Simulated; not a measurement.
# NpO2, r2SCAN +U with spin-orbit coupling: a self-consistent calculation at fixed positions

Program: an electronic-structure code (development build), plane waves with its own PAW datasets. The cell is a known structure type with other elements put in, at an estimated volume, with no exact symmetry. It was generated, and needn't be a real material.

## Input

Lengths are in Å, energies in eV and positions fractional. Keys for the starting density, mixing and convergence are left out.

```yaml
crystal:
  lattice:
    - [0.0, 2.75655778, 2.75655778]
    - [2.75655778, 0.0, 2.75655778]
    - [2.75655778, 2.75655778, 0.0]
  atoms:
    - { symbol: Np, position: [0.001887677, 0.003124452, 0.986773268] }
    - { symbol: O, position: [0.255446529, 0.251611865, 0.230442805] }
    - { symbol: O, position: [0.735779564, 0.778793172, 0.760775346] }
kpoints:
  mp_grid: { grid: [6, 6, 6], shift: [0.0, 0.0, 0.0] }
magnetization:
  noncollinear: true
  spin_orbit: true
scf:
  occupations: { method: gaussian, width: 0.0183 }
hamiltonian:
  pseudopotentials: { kind: paw_fr }
  xc: r2scan
  hubbard:
    projectors: all-electron-ortho-atomic
    sites: [{ species: Np, l: f, u_eff: 5.75 }]
basis:
  ecutwfc: 500
```

## Result

- Free energy: -15681.5753 eV per cell, -5227.1918 eV per atom (its zero depends on the PAW datasets)
- Energy extrapolated to zero smearing: -15681.5751 eV per cell
- Valence electrons: 27
- k-points at the start of the run: 112
- Spin: spinor wavefunctions, with every site's spin moment under 0.01 μB

Electrons near each atom are the smooth valence density's integral over a sphere (radii in Å: Np 1.40, O 0.95). The spheres may overlap, only waves up to 11 Å⁻¹ are summed, and the values aren't ionic charges.

| Atom | Electrons |
|---|---|
| Np 1 | 11.89 |
| O 2 | 5.76 |
| O 3 | 5.76 |

Eigenvalues of the Hubbard occupation matrices (spin and orbital together):

- Np 1 5f: 0.02 0.02 0.02 0.02 0.03 0.03 0.03 0.03 0.10 0.10 0.60 0.60 0.99 0.99

Long-wave Fourier components of the smooth valence density, as the integral over the cell of the density times exp(-iG·r), in electrons:

| h k l | d, Å | Re | Im |
|---|---|---|---|
| 0 0 1 | 3.183 | 7.87 | 0.60 |
| 0 1 0 | 3.183 | 7.80 | -0.22 |
| 1 0 0 | 3.183 | 6.40 | -0.10 |
| 1 1 1 | 3.183 | 5.85 | 0.40 |
| 0 1 1 | 2.757 | -2.80 | 0.95 |
| 1 0 1 | 2.757 | -2.94 | -0.07 |
| 1 1 0 | 2.757 | -2.93 | 0.41 |
| 0 1 -1 | 1.949 | 8.46 | -0.99 |
| 1 0 -1 | 1.949 | 8.45 | -0.25 |
| 1 1 2 | 1.949 | 8.37 | 0.28 |
| 1 2 1 | 1.949 | 8.36 | -0.70 |
| 1 -1 0 | 1.949 | 8.43 | 0.74 |
| 2 1 1 | 1.949 | 8.55 | 0.03 |
| 0 1 2 | 1.662 | 0.24 | 0.26 |

A later search on this cell and these settings reached a lower state, so the state above isn't the ground state. An open f shell has many self-consistent states, and a run often ends in a higher one.
